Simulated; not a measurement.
# O8Ti4Mg2, PBE: a self-consistent calculation at fixed positions

Program: an electronic-structure code (development build), plane waves with its own PAW datasets. The cell is a slab in vacuum. It was generated, and needn't be a real material.

## Input

Lengths are in Å, energies in eV and positions fractional. Keys for the starting density, mixing and convergence are left out.

```yaml
crystal:
  lattice:
    - [5.773385, 0.0, 0.0]
    - [-0.037202, -5.797701, 0.0]
    - [0.0, 0.0, 11.752129]
  atoms:
    - { symbol: O, position: [0.135808, 0.598466, 0.141244] }
    - { symbol: O, position: [0.418217, 0.318924, 0.318983] }
    - { symbol: O, position: [0.424024, 0.816591, 0.316509] }
    - { symbol: O, position: [0.679245, 0.592246, 0.136464] }
    - { symbol: O, position: [0.89219, 0.836509, 0.324667] }
    - { symbol: O, position: [0.671875, 0.081859, 0.145849] }
    - { symbol: O, position: [0.189607, 0.082529, 0.139854] }
    - { symbol: O, position: [0.916973, 0.375656, 0.30515] }
    - { symbol: Ti, position: [0.208213, 0.056449, 0.307736] }
    - { symbol: Ti, position: [0.433349, 0.801004, 0.141864] }
    - { symbol: Ti, position: [0.948679, 0.823881, 0.149692] }
    - { symbol: Ti, position: [0.152664, 0.601121, 0.325105] }
    - { symbol: Mg, position: [0.672531, 0.289269, 0.233225] }
    - { symbol: Mg, position: [0.150738, 0.339835, 0.04026] }
kpoints:
  mp_grid: { grid: [3, 3, 1], shift: [0.5, 0.0, 0.0] }
magnetization:
  spin_polarized: false
scf:
  occupations: { method: fermi_dirac, width: 0.0227 }
  lower_state_search: "off"
hamiltonian:
  pseudopotentials: { kind: paw }
  xc: pbe
basis:
  ecutwfc: 420
```

## Result

- Free energy: -18394.0851 eV per cell, -1313.8632 eV per atom (its zero depends on the PAW datasets)
- Energy extrapolated to zero smearing: -18394.0769 eV per cell
- Valence electrons: 116
- k-points at the start of the run: 5
- Spin: not polarised

Electrons near each atom are the smooth valence density's integral over a sphere (radii in Å: O 0.95, Ti 1.40, Mg 1.40). The spheres may overlap, only waves up to 11 Å⁻¹ are summed, and the values aren't ionic charges.

| Atom | Electrons |
|---|---|
| O 1 | 5.89 |
| O 2 | 5.71 |
| O 3 | 5.70 |
| O 4 | 5.69 |
| O 5 | 5.57 |
| O 6 | 5.78 |
| O 7 | 5.76 |
| O 8 | 5.73 |
| Ti 9 | 11.58 |
| Ti 10 | 11.43 |
| Ti 11 | 12.03 |
| Ti 12 | 11.44 |
| Mg 13 | 11.83 |
| Mg 14 | 9.31 |

Long-wave Fourier components of the smooth valence density, as its integral over the cell times exp(-iG·r), in electrons:

| h k l | d, Å | Re | Im |
|---|---|---|---|
| 0 0 1 | 11.752 | 20.3 | -91.2 |
| 0 0 2 | 5.876 | -39.6 | -16.1 |
| 0 1 0 | 5.798 | 1.58 | 6.78 |
| 1 0 0 | 5.773 | 9.63 | -16.2 |
| 0 1 1 | 5.199 | 7.64 | -2.05 |
| 0 1 -1 | 5.199 | -6.69 | 5.16 |
| 1 0 1 | 5.182 | -7.39 | -4.89 |
| 1 0 -1 | 5.182 | 10.9 | 5.39 |
| 0 1 2 | 4.127 | 3.24 | -8.14 |
| 0 1 -2 | 4.127 | -13.0 | 2.02 |
| 1 0 2 | 4.118 | 10.9 | -0.01 |
| 1 0 -2 | 4.118 | -6.81 | -5.27 |
| 1 -1 0 | 4.104 | -6.91 | -4.48 |
| 1 1 0 | 4.078 | -2.50 | 1.70 |

This state isn't known to be the ground state.
